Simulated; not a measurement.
# Ge4Hf4, PBE: a self-consistent calculation at fixed positions

Program: an electronic-structure code (development build), plane waves with its own PAW datasets. The cell is a known structure type with other elements put in, at an estimated volume. It was generated, and needn't be a real material.

## Input

Lengths are in Å, energies in eV and positions fractional. Keys for the starting density, mixing and convergence are left out.

```yaml
crystal:
  lattice:
    - [5.26199, 0.0, 0.0]
    - [0.0, 5.26199, 0.0]
    - [0.0, 0.0, 5.26199]
  atoms:
    - { symbol: Ge, position: [0.845, 0.845, 0.845] }
    - { symbol: Ge, position: [0.655, 0.155, 0.345] }
    - { symbol: Ge, position: [0.345, 0.655, 0.155] }
    - { symbol: Ge, position: [0.155, 0.345, 0.655] }
    - { symbol: Hf, position: [0.155, 0.155, 0.155] }
    - { symbol: Hf, position: [0.345, 0.845, 0.655] }
    - { symbol: Hf, position: [0.655, 0.345, 0.845] }
    - { symbol: Hf, position: [0.845, 0.655, 0.345] }
kpoints:
  mp_grid: { grid: [4, 4, 4], shift: [0.5, 0.5, 0.5] }
magnetization:
  spin_polarized: false
scf:
  occupations: { method: fermi_dirac }
  lower_state_search: "off"
hamiltonian:
  pseudopotentials: { kind: paw }
  xc: pbe
basis:
  ecutwfc: 420
```

## Result

- Free energy: -80068.8208 eV per cell, -10008.6026 eV per atom (its zero depends on the PAW datasets)
- Energy extrapolated to zero smearing: -80068.7082 eV per cell
- Valence electrons: 160
- k-points at the start of the run: 4
- Spin: not polarised

Electrons near each atom are the smooth valence density's integral over a sphere (radii in Å: Ge 1.40, Hf 1.40). The spheres may overlap, only waves up to 11 Å⁻¹ are summed, and the values aren't ionic charges.

| Atom | Electrons |
|---|---|
| Ge 1 | 13.15 |
| Ge 2 | 13.15 |
| Ge 3 | 13.15 |
| Ge 4 | 13.15 |
| Hf 5 | 24.04 |
| Hf 6 | 24.04 |
| Hf 7 | 24.04 |
| Hf 8 | 24.04 |

Long-wave Fourier components of the smooth valence density, as the integral over the cell of the density times exp(-iG·r), in electrons:

| h k l | d, Å | Re | Im |
|---|---|---|---|
| 0 1 1 | 3.721 | 0.00 | -16.5 |
| 0 1 -1 | 3.721 | 0.00 | -16.5 |
| 1 0 1 | 3.721 | 0.00 | -16.5 |
| 1 0 -1 | 3.721 | 0.00 | 16.5 |
| 1 1 0 | 3.721 | 0.00 | -16.5 |
| 1 -1 0 | 3.721 | 0.00 | -16.5 |
| 1 1 1 | 3.038 | 19.3 | 17.5 |
| 1 1 -1 | 3.038 | 19.3 | -17.5 |
| 1 -1 1 | 3.038 | 19.3 | -17.5 |
| 1 -1 -1 | 3.038 | 19.3 | 17.5 |
| 0 0 2 | 2.631 | -36.3 | 0.00 |
| 0 2 0 | 2.631 | -36.3 | 0.00 |
| 2 0 0 | 2.631 | -36.3 | 0.00 |
| 0 1 2 | 2.353 | 0.00 | -12.7 |

This state isn't known to be the ground state.
